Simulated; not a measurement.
# Tb2O4, PBE +U: a self-consistent calculation at fixed positions

Program: an electronic-structure code (development build), plane waves with its own PAW datasets. The cell is a known structure type with other elements put in, at an estimated volume. It was generated, and needn't be a real material.

## Input

Lengths are in Å, energies in eV and positions fractional. Keys for the starting density, mixing and convergence are left out.

```yaml
crystal:
  lattice:
    - [2.54337387, 2.54337387, 0.0]
    - [-2.54337387, 2.54337387, 0.0]
    - [0.0, 0.0, 5.08674774]
  atoms:
    - { symbol: Tb, position: [0.0, 0.0, 0.0], spin: 7.0 }
    - { symbol: Tb, position: [0.5, 0.5, 0.5], spin: -7.0 }
    - { symbol: O, position: [0.5, 0.0, 0.25] }
    - { symbol: O, position: [0.0, 0.5, 0.75] }
    - { symbol: O, position: [0.5, 0.0, 0.75] }
    - { symbol: O, position: [0.0, 0.5, 0.25] }
kpoints:
  mp_grid: { grid: [5, 5, 4], shift: [0.5, 0.5, 0.0] }
magnetization:
  spin_polarized: true
scf:
  occupations: { method: gaussian, width: 0.036 }
hamiltonian:
  pseudopotentials: { kind: paw }
  xc: pbe
  hubbard:
    projectors: all-electron-ortho-atomic
    sites: [{ species: Tb, l: f, u_eff: 5.74 }]
basis:
  ecutwfc: 420
```

## Result

- Free energy: -22161.3710 eV per cell, -3693.5618 eV per atom (its zero depends on the PAW datasets)
- Energy extrapolated to zero smearing: -22161.3710 eV per cell
- Valence electrons: 62
- k-points at the start of the run: 18
- Spin: collinear
- Total spin moment of the cell: about 0.0 μB

Electrons near each atom are the smooth valence density's integral over a sphere (radii in Å: Tb 1.40, O 0.95). The spheres may overlap, only waves up to 11 Å⁻¹ are summed, and the values aren't ionic charges. The spin moments are the program's own, from other spheres that don't overlap.

| Atom | Electrons | Spin moment, μB |
|---|---|---|
| Tb 1 | 17.11 | 6.45 |
| Tb 2 | 17.11 | -6.45 |
| O 3 | 5.81 | 0.00 |
| O 4 | 5.81 | 0.00 |
| O 5 | 5.81 | 0.00 |
| O 6 | 5.81 | 0.00 |

Long-wave Fourier components of the smooth valence density, as its integral over the cell times exp(-iG·r), in electrons:

| h k l | d, Å | Re | Im |
|---|---|---|---|
| 0 1 1 | 2.937 | 22.4 | 0.00 |
| 0 1 -1 | 2.937 | 22.4 | 0.00 |
| 1 0 1 | 2.937 | 22.4 | 0.00 |
| 1 0 -1 | 2.937 | 22.4 | 0.00 |
| 0 0 2 | 2.543 | 3.51 | 0.00 |
| 1 1 0 | 2.543 | 3.52 | 0.00 |
| 1 -1 0 | 2.543 | 3.52 | 0.00 |
| 0 2 0 | 1.798 | 23.0 | 0.00 |
| 1 1 2 | 1.798 | 23.0 | 0.00 |
| 1 1 -2 | 1.798 | 23.0 | 0.00 |
| 1 -1 2 | 1.798 | 23.0 | 0.00 |
| 1 -1 -2 | 1.798 | 23.0 | 0.00 |
| 2 0 0 | 1.798 | 23.0 | 0.00 |
| 0 1 3 | 1.534 | 9.32 | 0.00 |

This state isn't known to be the ground state. An open f shell has many self-consistent states, and a run often ends in a higher one.
